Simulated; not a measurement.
# Au2Cs2Cl6, a composed functional: a self-consistent calculation at fixed positions

Program: an electronic-structure code (development build), plane waves with its own PAW datasets. The cell is strained, with displaced atoms. It was generated, and needn't be a real material.

## Input

Lengths are in Å, energies in eV and positions fractional. Keys for the starting density, mixing and convergence are left out.

```yaml
crystal:
  lattice:
    - [0.132546, 7.420653, 0.109884]
    - [7.37819, 0.132546, 0.023478]
    - [3.738332, 3.696864, -5.417311]
  atoms:
    - { symbol: Au, position: [0.018151, 0.994055, 0.977147] }
    - { symbol: Au, position: [0.503482, 0.493232, 0.005963] }
    - { symbol: Cs, position: [0.769188, 0.269584, 0.492539] }
    - { symbol: Cs, position: [0.245002, 0.751113, 0.510118] }
    - { symbol: Cl, position: [0.286405, 0.305091, 0.441539] }
    - { symbol: Cl, position: [0.714528, 0.731713, 0.567847] }
    - { symbol: Cl, position: [0.215389, 0.203871, 0.021671] }
    - { symbol: Cl, position: [0.203227, 0.789212, 0.996127] }
    - { symbol: Cl, position: [0.770395, 0.811782, 0.987941] }
    - { symbol: Cl, position: [0.787556, 0.260175, 0.978992] }
kpoints:
  mp_grid: { grid: [3, 3, 4], shift: [0.0, 0.5, 0.5] }
magnetization:
  spin_polarized: false
scf:
  occupations: { method: fermi_dirac }
  lower_state_search: "off"
hamiltonian:
  pseudopotentials: { kind: paw }
  xc:
    exchange: { pbe: { weight: 1.0, kappa: 0.903, mu: 0.1647 } }
    correlation: { pbe: { weight: 1.0, beta: 0.0528 } }
basis:
  ecutwfc: 420
```

## Result

- Free energy: -43822.7569 eV per cell, -4382.2757 eV per atom (its zero depends on the PAW datasets)
- Energy extrapolated to zero smearing: -43822.7534 eV per cell
- Valence electrons: 98
- k-points at the start of the run: 18
- Spin: not polarised

Electrons near each atom are the smooth valence density's integral over a sphere (radii in Å: Au 1.40, Cs 1.40, Cl 1.28). The spheres may overlap, only waves up to 11 Å⁻¹ are summed, and the values aren't ionic charges.

| Atom | Electrons |
|---|---|
| Au 1 | 18.23 |
| Au 2 | 17.73 |
| Cs 3 | 6.68 |
| Cs 4 | 6.68 |
| Cl 5 | 6.21 |
| Cl 6 | 6.20 |
| Cl 7 | 6.18 |
| Cl 8 | 6.60 |
| Cl 9 | 6.26 |
| Cl 10 | 6.17 |

Long-wave Fourier components of the smooth valence density, as the integral over the cell of the density times exp(-iG·r), in electrons:

| h k l | d, Å | Re | Im |
|---|---|---|---|
| 1 0 0 | 6.227 | 3.31 | -1.34 |
| 0 1 0 | 6.135 | 1.44 | -0.12 |
| 0 1 1 | 6.104 | 2.16 | 2.75 |
| 1 0 1 | 6.061 | 0.88 | 1.84 |
| 0 0 1 | 5.482 | 31.9 | 2.67 |
| 1 1 1 | 5.325 | 32.0 | 0.36 |
| 1 -1 0 | 5.138 | 31.3 | -3.25 |
| 1 1 0 | 3.868 | 29.2 | -1.86 |
| 1 -1 -1 | 3.780 | 27.8 | -5.06 |
| 1 1 2 | 3.773 | 27.5 | 3.38 |
| 1 -1 1 | 3.719 | 27.6 | -3.78 |
| 2 0 1 | 3.707 | 27.8 | -4.96 |
| 0 2 1 | 3.687 | 27.8 | 3.05 |
| 1 0 -1 | 3.317 | 7.84 | -3.19 |

This state isn't known to be the ground state.
